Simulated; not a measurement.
# Au4Se8Na4, revPBE: a self-consistent calculation at fixed positions

Program: an electronic-structure code (development build), plane waves with its own PAW datasets. The cell is disordered. It was generated, and needn't be a real material.

## Input

Lengths are in Å, energies in eV and positions fractional. Keys for the starting density, mixing and convergence are left out.

```yaml
crystal:
  lattice:
    - [7.741376, -0.391457, -1.228568]
    - [-0.285488, 8.462072, -1.715701]
    - [0.059468, 0.284888, 5.93768]
  atoms:
    - { symbol: Au, position: [0.562814, 0.984585, 0.910406] }
    - { symbol: Au, position: [0.410495, 0.60385, 0.771077] }
    - { symbol: Au, position: [0.232783, 0.811044, 0.084033] }
    - { symbol: Au, position: [0.254981, 0.860089, 0.582587] }
    - { symbol: Se, position: [0.503334, 0.048641, 0.368376] }
    - { symbol: Se, position: [0.33634, 0.183509, 0.710283] }
    - { symbol: Se, position: [0.785567, 0.209174, 0.282953] }
    - { symbol: Se, position: [0.362799, 0.405363, 0.082376] }
    - { symbol: Na, position: [0.068855, 0.52539, 0.416219] }
    - { symbol: Na, position: [0.901473, 0.579828, 0.893782] }
    - { symbol: Na, position: [0.15101, 0.158947, 0.236784] }
    - { symbol: Na, position: [0.924947, 0.944088, 0.786913] }
    - { symbol: Se, position: [0.66293, 0.297822, 0.8787] }
    - { symbol: Se, position: [0.585926, 0.75533, 0.202275] }
    - { symbol: Se, position: [0.573937, 0.40261, 0.476443] }
    - { symbol: Se, position: [0.930518, 0.843492, 0.28876] }
kpoints:
  mp_grid: { grid: [3, 2, 3], shift: [0.0, 0.5, 0.5] }
magnetization:
  spin_polarized: false
scf:
  occupations: { method: fermi_dirac }
  lower_state_search: "off"
hamiltonian:
  pseudopotentials: { kind: paw }
  xc: revpbe
basis:
  ecutwfc: 420
```

## Result

- Free energy: -102377.8116 eV per cell, -6398.6132 eV per atom (its zero depends on the PAW datasets)
- Energy extrapolated to zero smearing: -102377.6744 eV per cell
- Valence electrons: 240
- k-points at the start of the run: 9
- Spin: not polarised

Electrons near each atom are the smooth valence density's integral over a sphere (radii in Å: Au 1.40, Se 1.40, Na 1.40). The spheres may overlap, only waves up to 11 Å⁻¹ are summed, and the values aren't ionic charges.

| Atom | Electrons |
|---|---|
| Au 1 | 17.70 |
| Au 2 | 17.71 |
| Au 3 | 17.72 |
| Au 4 | 17.72 |
| Se 5 | 14.85 |
| Se 6 | 14.92 |
| Se 7 | 14.88 |
| Se 8 | 14.87 |
| Na 9 | 8.18 |
| Na 10 | 8.20 |
| Na 11 | 8.27 |
| Na 12 | 8.21 |
| Se 13 | 14.88 |
| Se 14 | 14.80 |
| Se 15 | 14.88 |
| Se 16 | 14.89 |

Long-wave Fourier components of the smooth valence density, as the integral over the cell of the density times exp(-iG·r), in electrons:

| h k l | d, Å | Re | Im |
|---|---|---|---|
| 0 1 0 | 8.515 | 22.3 | 7.10 |
| 1 0 0 | 7.739 | -52.5 | -15.2 |
| 1 -1 0 | 5.952 | -19.8 | -21.9 |
| 0 0 1 | 5.802 | 11.2 | -11.5 |
| 1 1 0 | 5.525 | 27.3 | 18.3 |
| 0 1 -1 | 5.201 | -7.70 | 18.7 |
| 1 0 -1 | 5.042 | -23.9 | 23.8 |
| 1 1 -1 | 4.523 | -3.96 | 0.65 |
| 0 1 1 | 4.471 | 1.41 | -2.22 |
| 1 0 1 | 4.325 | 6.97 | -13.3 |
| 0 2 0 | 4.258 | -10.2 | 23.7 |
| 1 -1 -1 | 4.174 | -11.3 | 20.6 |
| 1 -1 1 | 4.136 | 13.6 | 16.5 |
| 2 0 0 | 3.869 | 5.95 | 6.59 |

This state isn't known to be the ground state.
